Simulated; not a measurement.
# O4S2Sc4B, a composed functional: a self-consistent calculation at fixed positions

Program: an electronic-structure code (development build), plane waves with its own PAW datasets. The cell is a crystal's, with a point defect. It was generated, and needn't be a real material.

## Input

Lengths are in Å, energies in eV and positions fractional. Keys for the starting density, mixing and convergence are left out.

```yaml
crystal:
  lattice:
    - [1.818666, 3.163285, -0.012263]
    - [-1.832159, 3.171075, -0.00403]
    - [-0.029284, -0.033458, 12.968203]
  atoms:
    - { symbol: O, position: [0.322884, 0.341314, 0.072529] }
    - { symbol: O, position: [0.695619, 0.63979, 0.556322] }
    - { symbol: O, position: [0.338716, 0.327282, 0.436366] }
    - { symbol: O, position: [0.679457, 0.650559, 0.933696] }
    - { symbol: S, position: [0.962572, 0.04878, 0.243397] }
    - { symbol: S, position: [0.018627, 0.009379, 0.749955] }
    - { symbol: Sc, position: [0.280853, 0.28534, 0.899819] }
    - { symbol: Sc, position: [0.693748, 0.624809, 0.383516] }
    - { symbol: Sc, position: [0.356933, 0.3693, 0.595991] }
    - { symbol: Sc, position: [0.623285, 0.643446, 0.11053] }
    - { symbol: B, position: [0.617889, 0.615388, 0.743913] }
kpoints:
  mp_grid: { grid: [6, 6, 2], shift: [0.0, 0.5, 0.0] }
magnetization:
  spin_polarized: false
scf:
  occupations: { method: fermi_dirac, width: 0.0547 }
  lower_state_search: "off"
hamiltonian:
  pseudopotentials: { kind: paw }
  xc: { exchange: r2scan, correlation: pbesol }
basis:
  ecutwfc: 500
```

## Result

- Free energy: -12846.8085 eV per cell, -1167.8917 eV per atom (its zero depends on the PAW datasets)
- Energy extrapolated to zero smearing: -12846.7995 eV per cell
- Valence electrons: 83
- k-points at the start of the run: 36
- Spin: not polarised

Electrons near each atom are the smooth valence density's integral over a sphere (radii in Å: O 0.95, S 1.32, Sc 1.40, B 1.15). The spheres may overlap, only waves up to 11 Å⁻¹ are summed, and the values aren't ionic charges.

| Atom | Electrons |
|---|---|
| O 1 | 5.77 |
| O 2 | 5.76 |
| O 3 | 5.76 |
| O 4 | 5.78 |
| S 5 | 5.51 |
| S 6 | 5.74 |
| Sc 7 | 9.80 |
| Sc 8 | 9.51 |
| Sc 9 | 9.81 |
| Sc 10 | 9.69 |
| B 11 | 2.89 |

Long-wave Fourier components of the smooth valence density, as its integral over the cell times exp(-iG·r), in electrons:

| h k l | d, Å | Re | Im |
|---|---|---|---|
| 0 0 1 | 12.968 | -0.06 | 0.80 |
| 0 0 2 | 6.484 | 11.9 | -0.28 |
| 0 0 3 | 4.323 | -1.94 | -0.49 |
| 0 0 4 | 3.242 | -16.5 | -0.56 |
| 0 1 0 | 3.169 | -20.8 | -2.32 |
| 1 1 0 | 3.167 | -14.1 | -5.50 |
| 1 0 0 | 3.157 | -16.0 | 0.93 |
| 1 1 -1 | 3.080 | 2.79 | -2.20 |
| 0 1 1 | 3.079 | 7.79 | 0.63 |
| 0 1 -1 | 3.077 | -1.81 | -1.37 |
| 1 1 1 | 3.073 | -7.24 | -5.24 |
| 1 0 -1 | 3.072 | -6.17 | -3.16 |
| 1 0 1 | 3.063 | 7.45 | -1.52 |
| 1 1 -2 | 2.852 | -16.9 | 9.01 |

This state isn't known to be the ground state.
